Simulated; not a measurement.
# CrKS2, r2SCAN: a self-consistent calculation at fixed positions

Program: an electronic-structure code (development build), plane waves with its own PAW datasets. The cell is a known structure type with other elements put in, at an estimated volume. It was generated, and needn't be a real material.

## Input

Lengths are in Å, energies in eV and positions fractional. Keys for the starting density, mixing and convergence are left out.

```yaml
crystal:
  lattice:
    - [0.0, -1.952813, 3.22985]
    - [0.970499, -3.647407, 0.0]
    - [7.339234, 0.0, 0.0]
  atoms:
    - { symbol: Cr, position: [0.0, 0.0, 0.0] }
    - { symbol: K, position: [0.5, 0.0, 0.5] }
    - { symbol: S, position: [0.264, 0.472, 0.792] }
    - { symbol: S, position: [0.736, 0.528, 0.208] }
kpoints:
  mp_grid: { grid: [6, 6, 3], shift: [0.0, 0.0, 0.5] }
magnetization:
  spin_polarized: false
scf:
  occupations: { method: fermi_dirac }
  lower_state_search: "off"
hamiltonian:
  pseudopotentials: { kind: paw }
  xc: r2scan
basis:
  ecutwfc: 500
```

## Result

- Free energy: -6738.6736 eV per cell, -1684.6684 eV per atom (its zero depends on the PAW datasets)
- Energy extrapolated to zero smearing: -6738.5544 eV per cell
- Valence electrons: 35
- k-points at the start of the run: 34
- Spin: not polarised

Electrons near each atom are the smooth valence density's integral over a sphere (radii in Å: Cr 1.40, K 1.40, S 1.32). The spheres may overlap, only waves up to 11 Å⁻¹ are summed, and the values aren't ionic charges.

| Atom | Electrons |
|---|---|
| Cr 1 | 12.81 |
| K 2 | 7.92 |
| S 3 | 5.28 |
| S 4 | 5.28 |

Long-wave Fourier components of the smooth valence density, as its integral over the cell times exp(-iG·r), in electrons:

| h k l | d, Å | Re | Im |
|---|---|---|---|
| 0 0 1 | 7.008 | 7.67 | 0.00 |
| 0 0 2 | 3.504 | 10.0 | 0.00 |
| 0 1 1 | 3.230 | 3.79 | 0.00 |
| 1 0 0 | 3.230 | 3.79 | 0.00 |
| 1 1 0 | 3.230 | 3.79 | 0.00 |
| 0 1 0 | 3.121 | 9.18 | 0.00 |
| 1 0 -1 | 3.121 | 9.18 | 0.00 |
| 1 1 1 | 3.121 | 9.18 | 0.00 |
| 0 1 2 | 2.776 | 17.7 | 0.00 |
| 1 0 1 | 2.776 | 17.7 | 0.00 |
| 1 1 -1 | 2.776 | 17.7 | 0.00 |
| 0 1 -1 | 2.581 | 2.40 | 0.00 |
| 1 0 -2 | 2.581 | 2.40 | 0.00 |
| 1 1 2 | 2.581 | 2.40 | 0.00 |

This state isn't known to be the ground state.
